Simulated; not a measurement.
# CaPt2Se2, PBE: a self-consistent calculation at fixed positions

Program: an electronic-structure code (development build), plane waves with its own PAW datasets. The cell is a known structure type with other elements put in, then strained and with its atoms displaced. It was generated, and needn't be a real material.

## Input

Lengths are in Å, energies in eV and positions fractional. Keys for the starting density, mixing and convergence are left out.

```yaml
crystal:
  lattice:
    - [4.666176, -0.055296, 0.022111]
    - [-2.380976, 3.916184, -0.027309]
    - [0.035815, -0.030401, 7.393542]
  atoms:
    - { symbol: Ca, position: [0.972055, 0.949886, 0.976719] }
    - { symbol: Pt, position: [0.295637, 0.588702, 0.570709] }
    - { symbol: Pt, position: [0.707551, 0.427329, 0.367514] }
    - { symbol: Se, position: [0.231756, 0.580065, 0.262807] }
    - { symbol: Se, position: [0.72486, 0.296771, 0.726249] }
kpoints:
  mp_grid: { grid: [5, 5, 3], shift: [0.0, 0.5, 0.5] }
magnetization:
  spin_polarized: false
scf:
  occupations: { method: fermi_dirac }
  lower_state_search: "off"
hamiltonian:
  pseudopotentials: { kind: paw }
  xc: pbe
basis:
  ecutwfc: 420
```

## Result

- Free energy: -37802.2718 eV per cell, -7560.4544 eV per atom (its zero depends on the PAW datasets)
- Energy extrapolated to zero smearing: -37802.1988 eV per cell
- Valence electrons: 78
- k-points at the start of the run: 38
- Spin: not polarised

Electrons near each atom are the smooth valence density's integral over a sphere (radii in Å: Ca 1.40, Pt 1.40, Se 1.40). The spheres may overlap, only waves up to 11 Å⁻¹ are summed, and the values aren't ionic charges.

| Atom | Electrons |
|---|---|
| Ca 1 | 8.28 |
| Pt 2 | 16.94 |
| Pt 3 | 16.91 |
| Se 4 | 15.34 |
| Se 5 | 14.94 |

Long-wave Fourier components of the smooth valence density, as its integral over the cell times exp(-iG·r), in electrons:

| h k l | d, Å | Re | Im |
|---|---|---|---|
| 0 0 1 | 7.393 | -20.8 | -3.95 |
| 1 -1 0 | 4.043 | -18.2 | 3.54 |
| 1 0 0 | 3.958 | -1.12 | 1.31 |
| 0 1 0 | 3.888 | -31.1 | -2.74 |
| 0 0 2 | 3.697 | -10.7 | 3.02 |
| 1 -1 1 | 3.566 | 13.6 | -6.03 |
| 1 -1 -1 | 3.529 | 11.9 | -0.93 |
| 1 0 1 | 3.495 | 1.84 | 1.61 |
| 1 0 -1 | 3.484 | 21.1 | 4.39 |
| 0 1 -1 | 3.452 | 13.9 | -10.5 |
| 0 1 1 | 3.429 | 33.3 | 12.2 |
| 1 -1 2 | 2.745 | 32.7 | 5.76 |
| 1 -1 -2 | 2.712 | 3.38 | -1.02 |
| 1 0 2 | 2.707 | -8.82 | -3.95 |

This state isn't known to be the ground state.
